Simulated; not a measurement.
# BrSmBi2O4, a composed functional +U: a self-consistent calculation at fixed positions

Program: an electronic-structure code (development build), plane waves with its own PAW datasets. The cell is strained, with displaced atoms. It was generated, and needn't be a real material.

## Input

Lengths are in Å, energies in eV and positions fractional. Keys for the starting density, mixing and convergence are left out.

```yaml
crystal:
  lattice:
    - [3.889509, -0.026185, 0.09256]
    - [-0.026185, 3.716666, -0.146101]
    - [0.217736, -0.343684, 9.343732]
  atoms:
    - { symbol: Br, position: [0.00138, 0.946707, 0.510474] }
    - { symbol: Sm, position: [0.014817, 0.988709, 0.028813] }
    - { symbol: Bi, position: [0.511804, 0.458611, 0.732206] }
    - { symbol: Bi, position: [0.455507, 0.441779, 0.256954] }
    - { symbol: O, position: [0.514567, 0.041719, 0.846625] }
    - { symbol: O, position: [0.991716, 0.440247, 0.844468] }
    - { symbol: O, position: [0.51037, 0.971733, 0.149805] }
    - { symbol: O, position: [0.914256, 0.467348, 0.145919] }
kpoints:
  mp_grid: { grid: [5, 5, 2], shift: [0.0, 0.0, 0.5] }
magnetization:
  spin_polarized: false
scf:
  occupations: { method: fermi_dirac, width: 0.0556 }
hamiltonian:
  pseudopotentials: { kind: paw }
  xc: { exchange: slater, correlation: pbe }
  hubbard:
    projectors: all-electron-ortho-atomic
    sites: [{ species: Br, l: p, u_eff: 7.34 }]
basis:
  ecutwfc: 420
```

## Result

- Free energy: -36794.0363 eV per cell, -4599.2545 eV per atom (its zero depends on the PAW datasets)
- Energy extrapolated to zero smearing: -36793.8614 eV per cell
- Valence electrons: 77
- k-points at the start of the run: 25
- Spin: not polarised

Electrons near each atom are the smooth valence density's integral over a sphere (radii in Å: Br 1.40, Sm 1.40, Bi 1.40, O 0.95). The spheres may overlap, only waves up to 11 Å⁻¹ are summed, and the values aren't ionic charges.

| Atom | Electrons |
|---|---|
| Br 1 | 6.14 |
| Sm 2 | 14.01 |
| Bi 3 | 12.97 |
| Bi 4 | 13.08 |
| O 5 | 5.66 |
| O 6 | 5.58 |
| O 7 | 5.78 |
| O 8 | 5.77 |

Eigenvalues of the Hubbard occupation matrices (for one spin):

- Br 1 4p: 0.93 0.95 0.95

Long-wave Fourier components of the smooth valence density, as its integral over the cell times exp(-iG·r), in electrons:

| h k l | d, Å | Re | Im |
|---|---|---|---|
| 0 0 1 | 9.315 | 19.5 | -1.89 |
| 0 0 2 | 4.658 | -12.4 | -6.54 |
| 1 0 0 | 3.886 | -4.88 | 0.61 |
| 0 1 0 | 3.709 | -3.60 | -6.94 |
| 1 0 1 | 3.647 | 5.47 | 0.08 |
| 0 1 -1 | 3.539 | 6.22 | -0.20 |
| 1 0 -1 | 3.529 | 8.82 | 2.46 |
| 0 1 1 | 3.360 | 9.10 | -3.65 |
| 0 0 3 | 3.105 | -9.09 | -4.74 |
| 1 0 2 | 3.054 | 28.8 | -1.92 |
| 0 1 -2 | 3.014 | 22.8 | 9.37 |
| 1 0 -2 | 2.918 | 23.5 | 1.68 |
| 0 1 2 | 2.800 | 25.8 | 4.70 |
| 1 -1 0 | 2.698 | 7.38 | -4.62 |

This state isn't known to be the ground state.
